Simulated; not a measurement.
# As2I2O7F2, r2SCAN: a self-consistent calculation at fixed positions

Program: an electronic-structure code (development build), plane waves with its own PAW datasets. The cell is a known structure type with other elements put in, at an estimated volume. It was generated, and needn't be a real material.

## Input

Lengths are in Å, energies in eV and positions fractional. Keys for the starting density, mixing and convergence are left out.

```yaml
crystal:
  lattice:
    - [5.168067, 0.0, 0.0]
    - [-0.248315, 5.405849, 0.0]
    - [-0.219436, -2.403585, 7.277627]
  atoms:
    - { symbol: As, position: [0.28185, 0.69072, 0.17625] }
    - { symbol: As, position: [0.71815, 0.30928, 0.82375] }
    - { symbol: I, position: [0.24744, 0.65149, 0.63469] }
    - { symbol: I, position: [0.75256, 0.34851, 0.36531] }
    - { symbol: O, position: [0.0771, 0.6035, 0.3735] }
    - { symbol: O, position: [0.9229, 0.3965, 0.6265] }
    - { symbol: O, position: [0.5139, 0.4005, 0.1472] }
    - { symbol: O, position: [0.4861, 0.5995, 0.8528] }
    - { symbol: O, position: [0.0, 0.5, 0.0] }
    - { symbol: O, position: [0.1536, 0.9444, 0.7641] }
    - { symbol: O, position: [0.8464, 0.0556, 0.2359] }
    - { symbol: F, position: [0.5746, 0.7462, 0.5158] }
    - { symbol: F, position: [0.4254, 0.2538, 0.4842] }
kpoints:
  mp_grid: { grid: [4, 4, 3], shift: [0.0, 0.5, 0.0] }
magnetization:
  spin_polarized: false
scf:
  occupations: { method: fermi_dirac }
  lower_state_search: "off"
hamiltonian:
  pseudopotentials: { kind: paw }
  xc: r2scan
basis:
  ecutwfc: 500
```

## Result

- Free energy: -30367.3295 eV per cell, -2335.9484 eV per atom (its zero depends on the PAW datasets)
- Energy extrapolated to zero smearing: -30367.3295 eV per cell
- Valence electrons: 120
- k-points at the start of the run: 24
- Spin: not polarised

Electrons near each atom are the smooth valence density's integral over a sphere (radii in Å: As 1.40, I 1.40, O 0.95, F 0.96). The spheres may overlap, only waves up to 11 Å⁻¹ are summed, and the values aren't ionic charges.

| Atom | Electrons |
|---|---|
| As 1 | 13.83 |
| As 2 | 13.83 |
| I 3 | 15.81 |
| I 4 | 15.81 |
| O 5 | 5.74 |
| O 6 | 5.74 |
| O 7 | 5.61 |
| O 8 | 5.61 |
| O 9 | 5.62 |
| O 10 | 5.81 |
| O 11 | 5.81 |
| F 12 | 6.75 |
| F 13 | 6.75 |

Long-wave Fourier components of the smooth valence density, as its integral over the cell times exp(-iG·r), in electrons:

| h k l | d, Å | Re | Im |
|---|---|---|---|
| 0 0 1 | 7.278 | -15.3 | 0.00 |
| 1 0 0 | 5.157 | -5.58 | 0.00 |
| 0 1 0 | 5.133 | -37.7 | 0.00 |
| 0 1 -1 | 4.997 | 3.64 | 0.00 |
| 1 0 -1 | 4.301 | -1.55 | 0.00 |
| 1 0 1 | 4.121 | 4.90 | 0.00 |
| 1 -1 0 | 3.748 | -36.3 | 0.00 |
| 0 1 1 | 3.686 | 1.61 | 0.00 |
| 0 0 2 | 3.639 | -11.8 | 0.00 |
| 1 -1 1 | 3.635 | 8.10 | 0.00 |
| 1 1 -1 | 3.545 | -3.97 | 0.00 |
| 0 1 -2 | 3.538 | -29.9 | 0.00 |
| 1 1 0 | 3.538 | 41.1 | 0.00 |
| 1 -1 -1 | 3.094 | 1.25 | 0.00 |

This state isn't known to be the ground state.
